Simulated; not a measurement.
# La4I2Fe4C, PBE: a self-consistent calculation at fixed positions

Program: an electronic-structure code (development build), plane waves with its own PAW datasets. The cell is a crystal's, with a point defect. It was generated, and needn't be a real material.

## Input

Lengths are in Å, energies in eV and positions fractional. Keys for the starting density, mixing and convergence are left out.

```yaml
crystal:
  lattice:
    - [4.099819, 0.011938, 0.028919]
    - [-2.039571, 3.559327, 0.014403]
    - [0.126817, 0.146149, 17.897373]
  atoms:
    - { symbol: La, position: [0.997976, 0.994763, 0.388567] }
    - { symbol: La, position: [0.00148, 0.000542, 0.89016] }
    - { symbol: La, position: [0.002047, 0.987791, 0.113144] }
    - { symbol: La, position: [0.004033, 0.014314, 0.610049] }
    - { symbol: I, position: [0.658042, 0.321984, 0.249028] }
    - { symbol: I, position: [0.333531, 0.656278, 0.748907] }
    - { symbol: Fe, position: [0.669156, 0.327269, 0.501941] }
    - { symbol: Fe, position: [0.335795, 0.666282, 0.003087] }
    - { symbol: Fe, position: [0.680562, 0.33729, 0.999036] }
    - { symbol: Fe, position: [0.3298, 0.661439, 0.495737] }
    - { symbol: C, position: [0.240843, 0.61015, 0.19481] }
kpoints:
  mp_grid: { grid: [5, 5, 1], shift: [0.0, 0.5, 0.5] }
magnetization:
  spin_polarized: false
scf:
  occupations: { method: fermi_dirac }
  lower_state_search: "off"
hamiltonian:
  pseudopotentials: { kind: paw }
  xc: pbe
total_charge: -1
basis:
  ecutwfc: 420
```

## Result

- Free energy: -58185.5533 eV per cell, -5289.5958 eV per atom (its zero depends on the PAW datasets)
- Energy extrapolated to zero smearing: -58185.2899 eV per cell
- Valence electrons: 147
- k-points at the start of the run: 13
- Spin: not polarised

Electrons near each atom are the smooth valence density's integral over a sphere (radii in Å: La 1.40, I 1.40, Fe 1.40, C 1.06). The spheres may overlap, only waves up to 11 Å⁻¹ are summed, and the values aren't ionic charges.

| Atom | Electrons |
|---|---|
| La 1 | 8.30 |
| La 2 | 8.30 |
| La 3 | 8.34 |
| La 4 | 8.30 |
| I 5 | 15.18 |
| I 6 | 15.20 |
| Fe 7 | 15.83 |
| Fe 8 | 15.81 |
| Fe 9 | 15.82 |
| Fe 10 | 15.83 |
| C 11 | 3.46 |

Long-wave Fourier components of the smooth valence density, as its integral over the cell times exp(-iG·r), in electrons:

| h k l | d, Å | Re | Im |
|---|---|---|---|
| 0 0 1 | 17.894 | 1.27 | -4.41 |
| 0 0 2 | 8.947 | 33.7 | -2.87 |
| 0 0 3 | 5.965 | -3.25 | 0.97 |
| 0 0 4 | 4.474 | 56.2 | 4.30 |
| 0 0 5 | 3.579 | 2.87 | -0.38 |
| 0 1 0 | 3.565 | -18.1 | 0.84 |
| 1 0 0 | 3.563 | -14.9 | -2.81 |
| 1 -1 0 | 3.545 | -18.2 | 3.23 |
| 1 0 1 | 3.508 | 16.6 | 0.09 |
| 0 1 1 | 3.507 | -17.7 | 2.20 |
| 0 1 -1 | 3.485 | 15.6 | 0.94 |
| 1 0 -1 | 3.481 | -15.6 | -0.60 |
| 1 -1 1 | 3.480 | -18.5 | 2.67 |
| 1 -1 -1 | 3.475 | 17.1 | -2.43 |

This state isn't known to be the ground state.
